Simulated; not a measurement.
# Ba6N4Ge3, PBEsol: a self-consistent calculation at fixed positions

Program: an electronic-structure code (development build), plane waves with its own PAW datasets. The cell is a crystal's, with a point defect. It was generated, and needn't be a real material.

## Input

Lengths are in Å, energies in eV and positions fractional. Keys for the starting density, mixing and convergence are left out.

```yaml
crystal:
  lattice:
    - [9.478591, 0.009244, 0.011409]
    - [0.003888, 3.990081, 0.005188]
    - [-3.979025, 0.008018, 9.199032]
  atoms:
    - { symbol: Ba, position: [0.018815, 0.206987, 0.171411] }
    - { symbol: Ba, position: [0.976155, 0.744723, 0.83199] }
    - { symbol: "N", position: [0.08095, 0.209986, 0.68372] }
    - { symbol: "N", position: [0.918676, 0.748223, 0.329583] }
    - { symbol: "N", position: [0.183117, 0.252186, 0.998033] }
    - { symbol: "N", position: [0.829943, 0.752437, 0.994983] }
    - { symbol: Ge, position: [0.255373, 0.228308, 0.852438] }
    - { symbol: Ge, position: [0.736513, 0.752786, 0.138345] }
    - { symbol: Ge, position: [0.433924, 0.260707, 0.44504] }
    - { symbol: Ba, position: [0.621613, 0.242069, 0.862186] }
    - { symbol: Ba, position: [0.377346, 0.794277, 0.154792] }
    - { symbol: Ba, position: [0.78813, 0.21954, 0.436467] }
    - { symbol: Ba, position: [0.170685, 0.711022, 0.564619] }
kpoints:
  mp_grid: { grid: [2, 5, 2], shift: [0.0, 0.0, 0.0] }
magnetization:
  spin_polarized: false
scf:
  occupations: { method: fermi_dirac }
  lower_state_search: "off"
hamiltonian:
  pseudopotentials: { kind: paw }
  xc: pbesol
basis:
  ecutwfc: 420
```

## Result

- Free energy: -49457.4393 eV per cell, -3804.4184 eV per atom (its zero depends on the PAW datasets)
- Energy extrapolated to zero smearing: -49457.3523 eV per cell
- Valence electrons: 122
- k-points at the start of the run: 12
- Spin: not polarised

Electrons near each atom are the smooth valence density's integral over a sphere (radii in Å: Ba 1.40, N 1.02, Ge 1.40). The spheres may overlap, only waves up to 11 Å⁻¹ are summed, and the values aren't ionic charges.

| Atom | Electrons |
|---|---|
| Ba 1 | 7.45 |
| Ba 2 | 7.49 |
| N 3 | 4.81 |
| N 4 | 4.68 |
| N 5 | 4.80 |
| N 6 | 4.76 |
| Ge 7 | 13.64 |
| Ge 8 | 13.22 |
| Ge 9 | 12.63 |
| Ba 10 | 7.42 |
| Ba 11 | 7.43 |
| Ba 12 | 7.41 |
| Ba 13 | 7.45 |

Long-wave Fourier components of the smooth valence density, as its integral over the cell times exp(-iG·r), in electrons:

| h k l | d, Å | Re | Im |
|---|---|---|---|
| 0 0 1 | 9.204 | 12.4 | -4.31 |
| 1 0 0 | 8.704 | 9.86 | -4.68 |
| 1 0 -1 | 8.132 | -11.6 | -0.76 |
| 1 0 1 | 5.354 | 23.6 | 10.3 |
| 1 0 -2 | 4.960 | -14.3 | 6.14 |
| 2 0 -1 | 4.723 | -33.1 | -4.48 |
| 0 0 2 | 4.602 | 6.35 | 8.41 |
| 2 0 0 | 4.352 | -12.0 | 5.99 |
| 2 0 -2 | 4.066 | 3.40 | 0.90 |
| 0 1 0 | 3.990 | 4.59 | -11.2 |
| 0 1 1 | 3.664 | 18.4 | 9.36 |
| 0 1 -1 | 3.657 | -12.5 | 10.8 |
| 1 1 0 | 3.631 | -21.9 | 10.6 |
| 1 -1 0 | 3.623 | 24.1 | -11.4 |

This state isn't known to be the ground state.
